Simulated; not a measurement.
# Hg4S4Cl4Cu4, PBE: a self-consistent calculation at fixed positions

Program: an electronic-structure code (development build), plane waves with its own PAW datasets. The cell is disordered. It was generated, and needn't be a real material.

## Input

Lengths are in Å, energies in eV and positions fractional. Keys for the starting density, mixing and convergence are left out.

```yaml
crystal:
  lattice:
    - [6.879602, 1.322168, -0.733572]
    - [-0.144301, 7.411705, -0.231987]
    - [1.33323, -0.329636, 7.104838]
  atoms:
    - { symbol: Hg, position: [0.774259, 0.941274, 0.719002] }
    - { symbol: Hg, position: [0.903855, 0.014002, 0.111631] }
    - { symbol: S, position: [0.04233, 0.094924, 0.48507] }
    - { symbol: S, position: [0.208462, 0.261925, 0.216014] }
    - { symbol: S, position: [0.296773, 0.844174, 0.153182] }
    - { symbol: S, position: [0.281482, 0.504903, 0.603455] }
    - { symbol: Hg, position: [0.01241, 0.708244, 0.382272] }
    - { symbol: Hg, position: [0.591676, 0.659565, 0.362166] }
    - { symbol: Cl, position: [0.01214, 0.664106, 0.89757] }
    - { symbol: Cl, position: [0.577205, 0.30108, 0.2079] }
    - { symbol: Cl, position: [0.88713, 0.409862, 0.076029] }
    - { symbol: Cl, position: [0.678718, 0.349559, 0.572503] }
    - { symbol: Cu, position: [0.6022, 0.627609, 0.882633] }
    - { symbol: Cu, position: [0.251588, 0.904659, 0.770304] }
    - { symbol: Cu, position: [0.457541, 0.069799, 0.461899] }
    - { symbol: Cu, position: [0.426287, 0.249848, 0.860301] }
kpoints:
  mp_grid: { grid: [3, 3, 3], shift: [0.5, 0.0, 0.5] }
magnetization:
  spin_polarized: false
scf:
  occupations: { method: fermi_dirac }
  lower_state_search: "off"
hamiltonian:
  pseudopotentials: { kind: paw }
  xc: pbe
basis:
  ecutwfc: 420
```

## Result

- Free energy: -89672.1546 eV per cell, -5604.5097 eV per atom (its zero depends on the PAW datasets)
- Energy extrapolated to zero smearing: -89671.9841 eV per cell
- Valence electrons: 208
- k-points at the start of the run: 14
- Spin: not polarised

Electrons near each atom are the smooth valence density's integral over a sphere (radii in Å: Hg 1.40, S 1.32, Cl 1.28, Cu 1.40). The spheres may overlap, only waves up to 11 Å⁻¹ are summed, and the values aren't ionic charges.

| Atom | Electrons |
|---|---|
| Hg 1 | 18.47 |
| Hg 2 | 18.43 |
| S 3 | 4.97 |
| S 4 | 4.90 |
| S 5 | 4.99 |
| S 6 | 4.93 |
| Hg 7 | 18.42 |
| Hg 8 | 18.42 |
| Cl 9 | 6.11 |
| Cl 10 | 6.12 |
| Cl 11 | 6.12 |
| Cl 12 | 6.10 |
| Cu 13 | 17.87 |
| Cu 14 | 17.91 |
| Cu 15 | 17.94 |
| Cu 16 | 17.91 |

Long-wave Fourier components of the smooth valence density, as the integral over the cell of the density times exp(-iG·r), in electrons:

| h k l | d, Å | Re | Im |
|---|---|---|---|
| 0 1 0 | 7.274 | 26.8 | 22.9 |
| 0 0 1 | 7.188 | -4.01 | 10.4 |
| 1 0 0 | 6.914 | -20.7 | 12.3 |
| 1 1 0 | 5.528 | 2.86 | 10.8 |
| 0 1 -1 | 5.370 | -5.46 | -22.3 |
| 1 0 1 | 5.207 | 15.6 | -15.8 |
| 0 1 1 | 4.890 | -6.28 | 3.07 |
| 1 0 -1 | 4.785 | -0.38 | 24.1 |
| 1 -1 0 | 4.617 | 24.3 | -30.1 |
| 1 1 -1 | 4.389 | 22.6 | -5.00 |
| 1 1 1 | 4.375 | 13.0 | -7.81 |
| 1 -1 1 | 4.107 | 25.4 | 9.31 |
| 1 -1 -1 | 3.695 | 13.2 | 4.04 |
| 0 2 0 | 3.637 | 0.75 | -18.9 |

This state isn't known to be the ground state.
